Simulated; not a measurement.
# Sn5O10, a composed functional: a self-consistent calculation at fixed positions

Program: an electronic-structure code (development build), plane waves with its own PAW datasets. The cell is a slab in vacuum. It was generated, and needn't be a real material.

## Input

Lengths are in Å, energies in eV and positions fractional. Keys for the starting density, mixing and convergence are left out.

```yaml
crystal:
  lattice:
    - [3.716235, 0.0, 0.0]
    - [-1.807937, 3.168074, 0.0]
    - [0.0, 0.0, 31.09293339]
  atoms:
    - { symbol: Sn, position: [0.817282, 0.137023, 0.30065347] }
    - { symbol: Sn, position: [0.527954, 0.495807, 0.40073483] }
    - { symbol: Sn, position: [0.164185, 0.841608, 0.50120514] }
    - { symbol: Sn, position: [0.813806, 0.148938, 0.60514126] }
    - { symbol: Sn, position: [0.507354, 0.478621, 0.70364438] }
    - { symbol: O, position: [0.52265, 0.532182, 0.32431401] }
    - { symbol: O, position: [0.2116, 0.860063, 0.4274003] }
    - { symbol: O, position: [0.817837, 0.143341, 0.52688624] }
    - { symbol: O, position: [0.501725, 0.483166, 0.62677506] }
    - { symbol: O, position: [0.171381, 0.835784, 0.72662599] }
    - { symbol: O, position: [0.149232, 0.806424, 0.27337401] }
    - { symbol: O, position: [0.837824, 0.164058, 0.37805015] }
    - { symbol: O, position: [0.48707, 0.458926, 0.47689583] }
    - { symbol: O, position: [0.187189, 0.81885, 0.57774118] }
    - { symbol: O, position: [0.827091, 0.14407, 0.67872649] }
kpoints:
  mp_grid: { grid: [6, 6, 1], shift: [0.5, 0.5, 0.0] }
magnetization:
  spin_polarized: false
scf:
  occupations: { method: cold, width: 0.0177 }
  lower_state_search: "off"
hamiltonian:
  pseudopotentials: { kind: paw }
  xc: { exchange: r2scan, correlation: pbesol }
efield:
  axis: 3
  dipole_correction: true
basis:
  ecutwfc: 500
```

## Result

- Free energy: -35933.2351 eV per cell, -2395.5490 eV per atom (its zero depends on the PAW datasets)
- Energy extrapolated to zero smearing: -35933.2351 eV per cell
- Valence electrons: 130
- k-points at the start of the run: 18
- Spin: not polarised

Electrons near each atom are the smooth valence density's integral over a sphere (radii in Å: Sn 1.40, O 0.95). The spheres may overlap, only waves up to 11 Å⁻¹ are summed, and the values aren't ionic charges.

| Atom | Electrons |
|---|---|
| Sn 1 | 11.98 |
| Sn 2 | 12.00 |
| Sn 3 | 12.02 |
| Sn 4 | 12.01 |
| Sn 5 | 11.97 |
| O 6 | 5.71 |
| O 7 | 5.70 |
| O 8 | 5.67 |
| O 9 | 5.71 |
| O 10 | 5.62 |
| O 11 | 5.57 |
| O 12 | 5.70 |
| O 13 | 5.71 |
| O 14 | 5.67 |
| O 15 | 5.70 |

Long-wave Fourier components of the smooth valence density, as its integral over the cell times exp(-iG·r), in electrons:

| h k l | d, Å | Re | Im |
|---|---|---|---|
| 0 0 1 | 31.093 | -82.5 | 1.12 |
| 0 0 2 | 15.546 | -1.24 | -0.27 |
| 0 0 3 | 10.364 | 29.2 | -1.26 |
| 0 0 4 | 7.773 | 1.02 | 1.31 |
| 0 0 5 | 6.219 | -19.8 | -0.52 |
| 0 0 6 | 5.182 | -1.07 | 0.87 |
| 0 0 7 | 4.442 | 18.3 | -1.64 |
| 0 0 8 | 3.887 | 2.97 | 0.06 |
| 0 0 9 | 3.455 | -36.7 | 3.84 |
| 1 0 0 | 3.228 | -5.13 | 5.96 |
| 1 0 1 | 3.210 | 5.46 | -4.91 |
| 1 0 -1 | 3.210 | 0.97 | 0.13 |
| 1 -1 0 | 3.183 | 1.67 | 0.39 |
| 0 1 0 | 3.168 | 1.74 | -3.14 |

This state isn't known to be the ground state.
